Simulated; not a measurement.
# SrO, r2SCAN: a self-consistent calculation at fixed positions

Program: an electronic-structure code (development build), plane waves with its own PAW datasets. The cell is strained, with displaced atoms. It was generated, and needn't be a real material.

## Input

Lengths are in Å, energies in eV and positions fractional. Keys for the starting density, mixing and convergence are left out.

```yaml
crystal:
  lattice:
    - [-0.00401, 2.601221, 2.618875]
    - [2.61609, -0.0171, 2.631966]
    - [2.61084, 2.609062, -0.01185]
  atoms:
    - { symbol: Sr, position: [0.99545, 0.011545, 0.022367] }
    - { symbol: O, position: [0.453573, 0.485388, 0.521281] }
kpoints:
  mp_grid: { grid: [6, 6, 6], shift: [0.5, 0.0, 0.5] }
magnetization:
  spin_polarized: false
scf:
  occupations: { method: methfessel_paxton, width: 0.0537 }
  lower_state_search: "off"
hamiltonian:
  pseudopotentials: { kind: paw }
  xc: r2scan
basis:
  ecutwfc: 500
```

## Result

- Free energy: -4126.9903 eV per cell, -2063.4952 eV per atom (its zero depends on the PAW datasets)
- Energy extrapolated to zero smearing: -4126.9903 eV per cell
- Valence electrons: 16
- k-points at the start of the run: 108
- Spin: not polarised

Electrons near each atom are the smooth valence density's integral over a sphere (radii in Å: Sr 1.40, O 0.95). The spheres may overlap, only waves up to 11 Å⁻¹ are summed, and the values aren't ionic charges.

| Atom | Electrons |
|---|---|
| Sr 1 | 8.11 |
| O 2 | 5.64 |

Long-wave Fourier components of the smooth valence density, as its integral over the cell times exp(-iG·r), in electrons:

| h k l | d, Å | Re | Im |
|---|---|---|---|
| 0 1 0 | 3.039 | 0.08 | -0.77 |
| 0 0 1 | 3.031 | 0.06 | -0.04 |
| 1 0 0 | 3.019 | 0.26 | -1.20 |
| 1 1 1 | 3.013 | 0.13 | -2.01 |
| 1 1 0 | 2.631 | 7.84 | 1.42 |
| 0 1 1 | 2.615 | 8.00 | -1.00 |
| 1 0 1 | 2.614 | 8.01 | 0.23 |
| 0 1 -1 | 1.863 | 4.47 | 0.72 |
| 1 2 1 | 1.855 | 4.29 | 0.42 |
| 1 0 -1 | 1.855 | 4.24 | 1.41 |
| 1 -1 0 | 1.852 | 4.42 | 0.71 |
| 2 1 1 | 1.845 | 4.05 | 1.07 |
| 1 1 2 | 1.845 | 4.34 | -0.28 |
| 1 2 0 | 1.590 | -0.68 | -1.03 |

This state isn't known to be the ground state.
